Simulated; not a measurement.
# AuNdRb4O8, r2SCAN: a self-consistent calculation at fixed positions

Program: an electronic-structure code (development build), plane waves with its own PAW datasets. The cell is a known structure type with other elements put in, at an estimated volume. It was generated, and needn't be a real material.

## Input

Lengths are in Å, energies in eV and positions fractional. Keys for the starting density, mixing and convergence are left out.

```yaml
crystal:
  lattice:
    - [0.0, 6.24982585, 0.0]
    - [6.24982585, 0.0, 0.0]
    - [3.12491242, 3.12491242, -8.09865591]
  atoms:
    - { symbol: Au, position: [0.0, 0.0, 0.0] }
    - { symbol: Nd, position: [0.5, 0.5, 0.0] }
    - { symbol: Rb, position: [0.6178, 0.1178, 0.7644] }
    - { symbol: Rb, position: [0.1178, 0.6178, 0.7644] }
    - { symbol: Rb, position: [0.3822, 0.8822, 0.2356] }
    - { symbol: Rb, position: [0.8822, 0.3822, 0.2356] }
    - { symbol: O, position: [0.35, 0.35, 0.3] }
    - { symbol: O, position: [0.65, 0.65, 0.7] }
    - { symbol: O, position: [0.257, 0.257, 0.486] }
    - { symbol: O, position: [0.743, 0.743, 0.514] }
    - { symbol: O, position: [0.235, 0.235, 0.0] }
    - { symbol: O, position: [0.235, 0.765, 0.0] }
    - { symbol: O, position: [0.765, 0.765, 0.0] }
    - { symbol: O, position: [0.765, 0.235, 0.0] }
kpoints:
  mp_grid: { grid: [3, 3, 3], shift: [0.0, 0.0, 0.0] }
magnetization:
  spin_polarized: false
scf:
  occupations: { method: fermi_dirac }
  lower_state_search: standard
hamiltonian:
  pseudopotentials: { kind: paw }
  xc: r2scan
basis:
  ecutwfc: 500
```

## Result

- Free energy: -38164.1628 eV per cell, -2726.0116 eV per atom (its zero depends on the PAW datasets)
- Energy extrapolated to zero smearing: -38163.9338 eV per cell
- Valence electrons: 117
- k-points at the start of the run: 6
- Spin: not polarised

Electrons near each atom are the smooth valence density's integral over a sphere (radii in Å: Au 1.40, Nd 1.40, Rb 1.40, O 0.95). The spheres may overlap, only waves up to 11 Å⁻¹ are summed, and the values aren't ionic charges.

| Atom | Electrons |
|---|---|
| Au 1 | 17.91 |
| Nd 2 | 11.44 |
| Rb 3 | 7.48 |
| Rb 4 | 7.48 |
| Rb 5 | 7.48 |
| Rb 6 | 7.48 |
| O 7 | 5.55 |
| O 8 | 5.55 |
| O 9 | 5.45 |
| O 10 | 5.45 |
| O 11 | 5.60 |
| O 12 | 5.60 |
| O 13 | 5.60 |
| O 14 | 5.60 |

Long-wave Fourier components of the smooth valence density, as its integral over the cell times exp(-iG·r), in electrons:

| h k l | d, Å | Re | Im |
|---|---|---|---|
| 0 0 1 | 8.099 | 41.0 | 0.00 |
| 0 1 0 | 5.831 | 0.51 | 0.00 |
| 0 1 1 | 5.831 | 0.51 | 0.00 |
| 1 0 0 | 5.831 | 0.51 | 0.00 |
| 1 0 1 | 5.831 | 0.51 | 0.00 |
| 1 -1 0 | 4.419 | 21.2 | 0.00 |
| 1 1 1 | 4.419 | 21.2 | 0.00 |
| 0 1 2 | 4.086 | 18.5 | 0.00 |
| 0 1 -1 | 4.086 | 18.5 | 0.00 |
| 1 0 2 | 4.086 | 18.5 | 0.00 |
| 1 0 -1 | 4.086 | 18.5 | 0.00 |
| 0 0 2 | 4.049 | 23.5 | 0.00 |
| 1 1 0 | 3.879 | 7.27 | 0.00 |
| 1 -1 1 | 3.879 | 7.27 | 0.00 |

This state isn't known to be the ground state.
